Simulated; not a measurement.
# PbCoN3, r2SCAN0: a self-consistent calculation at fixed positions

Program: an electronic-structure code (development build), plane waves with its own PAW datasets. The cell is a known structure type with other elements put in, at an estimated volume. It was generated, and needn't be a real material.

## Input

Lengths are in Å, energies in eV and positions fractional. Keys for the starting density, mixing and convergence are left out.

```yaml
crystal:
  lattice:
    - [3.87750379, 0.0, 0.0]
    - [0.0, 3.87750379, 0.0]
    - [0.0, 0.0, 3.94209171]
  atoms:
    - { symbol: Pb, position: [0.0, 0.0, 0.0] }
    - { symbol: Co, position: [0.5, 0.5, 0.523], spin: 3.0 }
    - { symbol: "N", position: [0.5, 0.5, 0.061] }
    - { symbol: "N", position: [0.5, 0.0, 0.563] }
    - { symbol: "N", position: [0.0, 0.5, 0.563] }
kpoints:
  mp_grid: { grid: [5, 5, 5], shift: [0, 0, 0] }
magnetization:
  spin_polarized: true
scf:
  occupations: { method: fermi_dirac }
hamiltonian:
  pseudopotentials: { kind: paw }
  xc: r2scan0
basis:
  ecutwfc: 500
```

## Result

- Free energy: -18194.0155 eV per cell, -3638.8031 eV per atom (its zero depends on the PAW datasets)
- Energy extrapolated to zero smearing: -18194.0127 eV per cell
- Valence electrons: 46
- k-points at the start of the run: 18
- Spin: collinear
- Total spin moment of the cell: about -4.0 μB

Electrons near each atom are the smooth valence density's integral over a sphere (radii in Å: Pb 1.40, Co 1.39, N 1.02). The spheres may overlap, only waves up to 11 Å⁻¹ are summed, and the values aren't ionic charges. The spin moments are the program's own, from other spheres that don't overlap.

| Atom | Electrons | Spin moment, μB |
|---|---|---|
| Pb 1 | 11.85 | -0.06 |
| Co 2 | 17.89 | 0.22 |
| N 3 | 4.64 | -1.15 |
| N 4 | 4.63 | -1.18 |
| N 5 | 4.63 | -1.18 |

Long-wave Fourier components of the smooth valence density, as its integral over the cell times exp(-iG·r), in electrons:

| h k l | d, Å | Re | Im |
|---|---|---|---|
| 0 0 1 | 3.942 | -8.16 | 3.58 |
| 0 1 0 | 3.877 | -8.62 | 0.00 |
| 1 0 0 | 3.877 | -8.62 | 0.00 |
| 0 1 1 | 2.764 | 15.8 | -0.57 |
| 0 1 -1 | 2.764 | 15.8 | 0.57 |
| 1 0 1 | 2.764 | 15.8 | -0.57 |
| 1 0 -1 | 2.764 | 15.8 | 0.57 |
| 1 1 0 | 2.742 | 15.6 | 0.00 |
| 1 -1 0 | 2.742 | 15.6 | 0.00 |
| 1 1 1 | 2.251 | 1.57 | -1.33 |
| 1 1 -1 | 2.251 | 1.57 | 1.33 |
| 1 -1 1 | 2.251 | 1.57 | -1.33 |
| 1 -1 -1 | 2.251 | 1.57 | 1.33 |
| 0 0 2 | 1.971 | 17.3 | -6.78 |

This state isn't known to be the ground state. A hybrid can settle in a wrong state on a partly filled d or f shell, so these values are doubtful.
